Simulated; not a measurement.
# O6B2Ti2, a composed functional: a self-consistent calculation at fixed positions

Program: an electronic-structure code (development build), plane waves with its own PAW datasets. The cell is a crystal's, with a point defect. It was generated, and needn't be a real material.

## Input

Lengths are in Å, energies in eV and positions fractional. Keys for the starting density, mixing and convergence are left out.

```yaml
crystal:
  lattice:
    - [2.334487, 4.039669, 0.0098]
    - [-2.352945, 4.050325, 0.113709]
    - [-0.10467, -2.62061, 5.029551]
  atoms:
    - { symbol: O, position: [0.963715, 0.239552, 0.739705] }
    - { symbol: O, position: [0.54412, 0.945442, 0.751615] }
    - { symbol: O, position: [0.247816, 0.55218, 0.745265] }
    - { symbol: O, position: [0.05213, 0.752634, 0.256441] }
    - { symbol: O, position: [0.453097, 0.037786, 0.250337] }
    - { symbol: B, position: [0.746943, 0.47039, 0.246053] }
    - { symbol: Ti, position: [0.999965, 0.009997, 0.996872] }
    - { symbol: Ti, position: [0.502767, 0.513054, 0.512807] }
    - { symbol: B, position: [0.258012, 0.263748, 0.750665] }
    - { symbol: O, position: [0.758037, 0.7451, 0.256983] }
kpoints:
  mp_grid: { grid: [5, 5, 4], shift: [0.0, 0.0, 0.5] }
magnetization:
  spin_polarized: false
scf:
  occupations: { method: fermi_dirac }
  lower_state_search: "off"
hamiltonian:
  pseudopotentials: { kind: paw }
  xc: { exchange: { rpw86: 0.18, b88: 0.82 }, correlation: pbe }
basis:
  ecutwfc: 420
```

## Result

- Free energy: -8743.4877 eV per cell, -874.3488 eV per atom (its zero depends on the PAW datasets)
- Energy extrapolated to zero smearing: -8743.4097 eV per cell
- Valence electrons: 66
- k-points at the start of the run: 50
- Spin: not polarised

Electrons near each atom are the smooth valence density's integral over a sphere (radii in Å: O 0.95, B 1.15, Ti 1.40). The spheres may overlap, only waves up to 11 Å⁻¹ are summed, and the values aren't ionic charges.

| Atom | Electrons |
|---|---|
| O 1 | 5.91 |
| O 2 | 5.87 |
| O 3 | 5.95 |
| O 4 | 5.83 |
| O 5 | 5.80 |
| B 6 | 4.10 |
| Ti 7 | 11.27 |
| Ti 8 | 11.34 |
| B 9 | 5.17 |
| O 10 | 6.22 |

Long-wave Fourier components of the smooth valence density, as the integral over the cell of the density times exp(-iG·r), in electrons:

| h k l | d, Å | Re | Im |
|---|---|---|---|
| 0 0 1 | 5.065 | -0.82 | 1.02 |
| 0 1 0 | 3.975 | 2.97 | 4.87 |
| 1 0 0 | 3.889 | 0.21 | -0.39 |
| 1 1 -1 | 3.879 | -2.68 | -4.43 |
| 1 1 0 | 3.615 | 5.60 | 1.01 |
| 1 0 -1 | 3.606 | 8.44 | 0.45 |
| 0 1 -1 | 3.504 | 5.39 | 1.76 |
| 0 1 1 | 2.850 | 23.2 | -4.15 |
| 1 0 1 | 2.739 | 18.7 | -0.60 |
| 1 1 -2 | 2.728 | 22.8 | -2.03 |
| 0 0 2 | 2.533 | -12.8 | -0.84 |
| 1 1 1 | 2.465 | 2.45 | 4.08 |
| 1 0 -2 | 2.457 | 0.24 | -0.10 |
| 0 1 -2 | 2.373 | -1.46 | -5.20 |

This state isn't known to be the ground state.
